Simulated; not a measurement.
# PbNCa3, r2SCAN: a self-consistent calculation at fixed positions

Program: an electronic-structure code (development build), plane waves with its own PAW datasets. The cell is disordered. It was generated, and needn't be a real material.

## Input

Lengths are in Å, energies in eV and positions fractional. Keys for the starting density, mixing and convergence are left out.

```yaml
crystal:
  lattice:
    - [4.471075, -0.101574, 0.982793]
    - [-0.542939, 5.478389, 0.588769]
    - [0.245695, 0.245955, 5.298495]
  atoms:
    - { symbol: Pb, position: [0.325259, 0.239637, 0.477253] }
    - { symbol: "N", position: [0.503585, 0.363922, 0.827555] }
    - { symbol: Ca, position: [0.776403, 0.044591, 0.034743] }
    - { symbol: Ca, position: [0.185361, 0.717269, 0.661449] }
    - { symbol: Ca, position: [0.920676, 0.527255, 0.249407] }
kpoints:
  mp_grid: { grid: [4, 4, 4], shift: [0.0, 0.5, 0.5] }
magnetization:
  spin_polarized: false
scf:
  occupations: { method: fermi_dirac }
  lower_state_search: "off"
hamiltonian:
  pseudopotentials: { kind: paw }
  xc: r2scan
basis:
  ecutwfc: 500
```

## Result

- Free energy: -17768.2712 eV per cell, -3553.6542 eV per atom (its zero depends on the PAW datasets)
- Energy extrapolated to zero smearing: -17768.2149 eV per cell
- Valence electrons: 49
- k-points at the start of the run: 32
- Spin: not polarised

Electrons near each atom are the smooth valence density's integral over a sphere (radii in Å: Pb 1.40, N 1.02, Ca 1.40). The spheres may overlap, only waves up to 11 Å⁻¹ are summed, and the values aren't ionic charges.

| Atom | Electrons |
|---|---|
| Pb 1 | 12.30 |
| N 2 | 4.48 |
| Ca 3 | 8.46 |
| Ca 4 | 8.55 |
| Ca 5 | 8.57 |

Long-wave Fourier components of the smooth valence density, as its integral over the cell times exp(-iG·r), in electrons:

| h k l | d, Å | Re | Im |
|---|---|---|---|
| 0 1 0 | 5.423 | -4.09 | -7.92 |
| 0 0 1 | 5.047 | -5.36 | -0.44 |
| 1 0 0 | 4.380 | 1.25 | -5.17 |
| 0 1 1 | 4.076 | 1.68 | 4.42 |
| 1 0 1 | 3.882 | 10.5 | 11.3 |
| 1 -1 0 | 3.666 | -1.89 | -6.56 |
| 0 1 -1 | 3.404 | 7.77 | 0.86 |
| 1 1 0 | 3.197 | -2.84 | 12.7 |
| 1 1 1 | 3.178 | 2.95 | 13.8 |
| 1 -1 1 | 3.136 | -2.75 | 9.67 |
| 1 0 -1 | 2.931 | -5.62 | 19.9 |
| 1 -1 -1 | 2.821 | -3.09 | 7.01 |
| 0 2 0 | 2.711 | -2.32 | -4.39 |
| 0 2 1 | 2.589 | 9.10 | -8.19 |

This state isn't known to be the ground state.
